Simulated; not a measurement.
# Pr4InGe4Ni2, r2SCAN +U: a self-consistent calculation at fixed positions

Program: an electronic-structure code (development build), plane waves with its own PAW datasets. The cell is a known structure type with other elements put in, at an estimated volume. It was generated, and needn't be a real material.

## Input

Lengths are in Å, energies in eV and positions fractional. Keys for the starting density, mixing and convergence are left out.

```yaml
crystal:
  lattice:
    - [0.0, 4.34778, 0.0]
    - [7.942689, -2.17389, 0.0]
    - [2.299563, 0.0, -6.858749]
  atoms:
    - { symbol: Pr, position: [0.4094, 0.8188, 0.38885] }
    - { symbol: Pr, position: [0.5906, 0.1812, 0.61115] }
    - { symbol: Pr, position: [0.3447, 0.6894, 0.93666] }
    - { symbol: Pr, position: [0.6553, 0.3106, 0.06334] }
    - { symbol: In, position: [0.0, 0.0, 0.0] }
    - { symbol: Ge, position: [0.20088, 0.40176, 0.7371] }
    - { symbol: Ge, position: [0.79912, 0.59824, 0.2629] }
    - { symbol: Ge, position: [0.06519, 0.13038, 0.33771] }
    - { symbol: Ge, position: [0.93481, 0.86962, 0.66229] }
    - { symbol: Ni, position: [0.21809, 0.43618, 0.3616] }
    - { symbol: Ni, position: [0.78191, 0.56382, 0.6384] }
kpoints:
  mp_grid: { grid: [4, 3, 3], shift: [0.5, 0.0, 0.5] }
magnetization:
  spin_polarized: false
scf:
  occupations: { method: fermi_dirac, width: 0.0101 }
hamiltonian:
  pseudopotentials: { kind: paw }
  xc: r2scan
  hubbard:
    projectors: all-electron-ortho-atomic
    sites:
      - { species: Ni, l: d, u_eff: 4.13 }
      - { species: Pr, l: f, u_eff: 2.14 }
basis:
  ecutwfc: 500
```

## Result

- Free energy: -62304.6660 eV per cell, -5664.0605 eV per atom (its zero depends on the PAW datasets)
- Energy extrapolated to zero smearing: -62304.6653 eV per cell
- Valence electrons: 157
- k-points at the start of the run: 18
- Spin: not polarised

Electrons near each atom are the smooth valence density's integral over a sphere (radii in Å: Pr 1.40, In 1.40, Ge 1.40, Ni 1.38). The spheres may overlap, only waves up to 11 Å⁻¹ are summed, and the values aren't ionic charges.

| Atom | Electrons |
|---|---|
| Pr 1 | 10.42 |
| Pr 2 | 10.42 |
| Pr 3 | 10.41 |
| Pr 4 | 10.41 |
| In 5 | 11.49 |
| Ge 6 | 13.07 |
| Ge 7 | 13.07 |
| Ge 8 | 13.15 |
| Ge 9 | 13.15 |
| Ni 10 | 17.72 |
| Ni 11 | 17.72 |

Eigenvalues of the Hubbard occupation matrices (for one spin):

- Pr 1 4f: 0.01 0.01 0.02 0.02 0.02 0.03 0.97
- Pr 2 4f: 0.01 0.01 0.02 0.02 0.02 0.03 0.97
- Pr 3 4f: 0.01 0.01 0.02 0.02 0.02 0.04 0.97
- Pr 4 4f: 0.01 0.01 0.02 0.02 0.02 0.04 0.97
- Ni 10 3d: 0.86 0.88 0.90 0.92 0.94
- Ni 11 3d: 0.86 0.88 0.90 0.92 0.94

Long-wave Fourier components of the smooth valence density, as its integral over the cell times exp(-iG·r), in electrons:

| h k l | d, Å | Re | Im |
|---|---|---|---|
| 0 1 0 | 7.531 | -22.3 | 0.00 |
| 0 0 1 | 6.859 | -22.7 | 0.00 |
| 0 1 1 | 6.133 | 3.53 | 0.00 |
| 0 1 -1 | 4.419 | 17.3 | 0.00 |
| 1 0 0 | 4.177 | 20.9 | 0.00 |
| 1 -1 0 | 4.177 | 20.9 | 0.00 |
| 0 2 1 | 3.858 | -18.4 | 0.00 |
| 0 2 0 | 3.765 | 15.6 | 0.00 |
| 1 0 1 | 3.716 | -13.6 | 0.00 |
| 1 -1 -1 | 3.716 | -13.6 | 0.00 |
| 0 1 2 | 3.579 | 23.1 | 0.00 |
| 1 0 -1 | 3.436 | 5.26 | 0.00 |
| 1 -1 1 | 3.436 | 5.26 | 0.00 |
| 0 0 2 | 3.429 | -15.1 | 0.00 |

This state isn't known to be the ground state.
